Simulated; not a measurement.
# Ca2C2O6, r2SCAN: a self-consistent calculation at fixed positions

Program: an electronic-structure code (development build), plane waves with its own PAW datasets. The cell matches entry 9009667 of the Crystallography Open Database, at 1.010 times its volume per atom.

## Input

Lengths are in Å, energies in eV and positions fractional. Keys for the starting density, mixing and convergence are left out.

```yaml
crystal:
  lattice:
    - [2.50353257, 1.44541762, 5.70764294]
    - [-2.50353257, 1.44541762, 5.70764294]
    - [0.0, -2.89083523, 5.70764294]
  atoms:
    - { symbol: Ca, position: [0.0, 0.0, 0.0] }
    - { symbol: Ca, position: [0.5, 0.5, 0.5] }
    - { symbol: C, position: [0.25, 0.25, 0.25] }
    - { symbol: C, position: [0.75, 0.75, 0.75] }
    - { symbol: O, position: [0.495, 0.005, 0.25] }
    - { symbol: O, position: [0.25, 0.495, 0.005] }
    - { symbol: O, position: [0.005, 0.25, 0.495] }
    - { symbol: O, position: [0.505, 0.995, 0.75] }
    - { symbol: O, position: [0.75, 0.505, 0.995] }
    - { symbol: O, position: [0.995, 0.75, 0.505] }
kpoints:
  mp_grid: { grid: [4, 4, 4], shift: [0.5, 0.5, 0.5] }
magnetization:
  spin_polarized: false
scf:
  occupations: { method: fermi_dirac }
  lower_state_search: "off"
hamiltonian:
  pseudopotentials: { kind: paw }
  xc: r2scan
basis:
  ecutwfc: 500
```

## Result

- Free energy: -7566.0460 eV per cell, -756.6046 eV per atom (its zero depends on the PAW datasets)
- Energy extrapolated to zero smearing: -7566.0460 eV per cell
- Valence electrons: 64
- k-points at the start of the run: 10
- Spin: not polarised

Electrons near each atom are the smooth valence density's integral over a sphere (radii in Å: Ca 1.40, C 1.06, O 0.95). The spheres may overlap, only waves up to 11 Å⁻¹ are summed, and the values aren't ionic charges.

| Atom | Electrons |
|---|---|
| Ca 1 | 8.45 |
| Ca 2 | 8.45 |
| C 3 | 6.74 |
| C 4 | 6.74 |
| O 5 | 6.11 |
| O 6 | 6.11 |
| O 7 | 6.11 |
| O 8 | 6.11 |
| O 9 | 6.11 |
| O 10 | 6.11 |

Long-wave Fourier components of the smooth valence density, as its integral over the cell times exp(-iG·r), in electrons:

| h k l | d, Å | Re | Im |
|---|---|---|---|
| 1 1 0 | 3.868 | -2.45 | 0.00 |
| 0 1 1 | 3.868 | -2.45 | 0.00 |
| 1 0 1 | 3.868 | -2.45 | 0.00 |
| 1 2 1 | 3.046 | 25.1 | 0.00 |
| 1 1 2 | 3.046 | 25.1 | 0.00 |
| 2 1 1 | 3.046 | 25.1 | 0.00 |
| 2 2 2 | 2.854 | -19.5 | 0.00 |
| 0 1 -1 | 2.503 | 5.15 | 0.00 |
| 1 0 -1 | 2.503 | 5.15 | 0.00 |
| 1 -1 0 | 2.503 | 5.15 | 0.00 |
| 1 2 0 | 2.293 | -14.1 | 0.00 |
| 2 1 0 | 2.293 | 14.1 | 0.00 |
| 0 1 2 | 2.293 | -14.1 | 0.00 |
| 0 2 1 | 2.293 | 14.1 | 0.00 |

This state isn't known to be the ground state.
